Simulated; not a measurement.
# C2FH3, a composed functional: a self-consistent calculation at fixed positions

Program: an electronic-structure code (development build), plane waves with its own PAW datasets. The system is an isolated atom, molecule or cluster in a periodic box.

## Input

Lengths are in Å, energies in eV and positions fractional. Keys for the starting density, mixing and convergence are left out.

```yaml
crystal:
  lattice:
    - [9.995976, 0.0, 0.0]
    - [0.0, 9.015672, 0.0]
    - [0.0, 0.0, 9.239091]
  atoms:
    - { symbol: C, position: [0.509008337, 0.450048245, 0.54642989] }
    - { symbol: C, position: [0.466225901, 0.548362226, 0.45101264] }
    - { symbol: F, position: [0.644172804, 0.437858897, 0.555089689] }
    - { symbol: H, position: [0.443287502, 0.394517469, 0.615022713] }
    - { symbol: H, position: [0.355827196, 0.560277074, 0.441025528] }
    - { symbol: H, position: [0.524936561, 0.605482531, 0.384977287] }
kpoints:
  mp_grid: { grid: [1, 1, 1], shift: [0.0, 0.0, 0.0] }
magnetization:
  spin_polarized: false
scf:
  occupations: { method: fermi_dirac }
  lower_state_search: "off"
hamiltonian:
  pseudopotentials: { kind: paw }
  xc:
    exchange: { pbe: { weight: 1.0, kappa: 0.49, mu: 0.241 } }
    correlation: lda
basis:
  ecutwfc: 420
```

## Result

- Free energy: -1376.3161 eV per cell, -229.3860 eV per atom (its zero depends on the PAW datasets)
- Energy extrapolated to zero smearing: -1376.3161 eV per cell
- Valence electrons: 18
- k-points at the start of the run: 1
- Spin: not polarised

Electrons near each atom are the smooth valence density's integral over a sphere (radii in Å: C 1.06, F 0.96, H 0.66). The spheres may overlap, only waves up to 11 Å⁻¹ are summed, and the values aren't ionic charges.

| Atom | Electrons |
|---|---|
| C 1 | 4.94 |
| C 2 | 4.71 |
| F 3 | 6.82 |
| H 4 | 0.93 |
| H 5 | 0.84 |
| H 6 | 1.00 |

Long-wave Fourier components of the smooth valence density, as its integral over the cell times exp(-iG·r), in electrons:

| h k l | d, Å | Re | Im |
|---|---|---|---|
| 1 0 0 | 9.996 | -14.1 | 3.97 |
| 0 0 1 | 9.239 | -15.9 | 1.90 |
| 0 1 0 | 9.016 | -15.8 | -2.27 |
| 1 0 1 | 6.785 | 10.4 | -4.75 |
| 1 0 -1 | 6.785 | 14.5 | -2.59 |
| 1 1 0 | 6.695 | 14.7 | -2.24 |
| 1 -1 0 | 6.695 | 10.1 | -4.91 |
| 0 1 1 | 6.453 | 16.3 | 0.38 |
| 0 1 -1 | 6.453 | 11.8 | 3.77 |
| 1 1 1 | 5.421 | -13.0 | 3.52 |
| 1 1 -1 | 5.421 | -13.2 | 0.62 |
| 1 -1 1 | 5.421 | -5.15 | 5.02 |
| 1 -1 -1 | 5.421 | -12.5 | 4.05 |
| 2 0 0 | 4.998 | 5.87 | -4.04 |

This state isn't known to be the ground state.
